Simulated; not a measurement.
# CH3, HSE06: a self-consistent calculation at fixed positions

Program: an electronic-structure code (development build), plane waves with its own PAW datasets. The system is an isolated atom, molecule or cluster in a periodic box.

## Input

Lengths are in Å, energies in eV and positions fractional. Keys for the starting density, mixing and convergence are left out.

```yaml
crystal:
  lattice:
    - [12.691213, 0.0, 0.0]
    - [0.0, 12.133804, 0.0]
    - [0.0, 0.0, 12.59988]
  atoms:
    - { symbol: C, position: [0.512210328, 0.478534381, 0.512928198] }
    - { symbol: H, position: [0.442143238, 0.502961986, 0.492076446] }
    - { symbol: H, position: [0.548736517, 0.537545374, 0.554651781] }
    - { symbol: H, position: [0.557856762, 0.462454626, 0.445348219] }
kpoints:
  mp_grid: { grid: [1, 1, 1], shift: [0, 0, 0] }
magnetization:
  spin_polarized: true
scf:
  occupations: { method: fermi_dirac, width: 0.015 }
hamiltonian:
  pseudopotentials: { kind: paw }
  xc: hse06
basis:
  ecutwfc: 420
```

## Result

- Free energy: -296.7515 eV per cell, -74.1879 eV per atom (its zero depends on the PAW datasets)
- Valence electrons: 7
- k-points at the start of the run: 1
- Spin: collinear
- Total spin moment of the cell: about 1.0 μB

Electrons near each atom are the smooth valence density's integral over a sphere (radii in Å: C 1.06, H 0.66). The spheres may overlap, only waves up to 11 Å⁻¹ are summed, and the values aren't ionic charges. The spin moments are the program's own, from other spheres that don't overlap.

| Atom | Electrons | Spin moment, μB |
|---|---|---|
| C 1 | 4.47 | 0.14 |
| H 2 | 1.04 | 0.00 |
| H 3 | 0.99 | 0.00 |
| H 4 | 0.93 | 0.00 |

Long-wave Fourier components of the smooth valence density, as its integral over the cell times exp(-iG·r), in electrons:

| h k l | d, Å | Re | Im |
|---|---|---|---|
| 1 0 0 | 12.691 | -6.63 | 0.59 |
| 0 0 1 | 12.600 | -6.68 | 0.30 |
| 0 1 0 | 12.134 | -6.69 | -0.55 |
| 1 0 1 | 8.942 | 6.30 | -0.83 |
| 1 0 -1 | 8.942 | 6.35 | -0.25 |
| 1 1 0 | 8.770 | 6.40 | -0.03 |
| 1 -1 0 | 8.770 | 6.28 | -1.08 |
| 0 1 1 | 8.740 | 6.30 | 0.25 |
| 0 1 -1 | 8.740 | 6.47 | 0.81 |
| 1 1 1 | 7.198 | -6.01 | 0.24 |
| 1 1 -1 | 7.198 | -6.21 | -0.24 |
| 1 -1 1 | 7.198 | -6.05 | 1.32 |
| 1 -1 -1 | 7.198 | -5.94 | 0.69 |
| 2 0 0 | 6.346 | 5.63 | -1.05 |

This state isn't known to be the ground state.
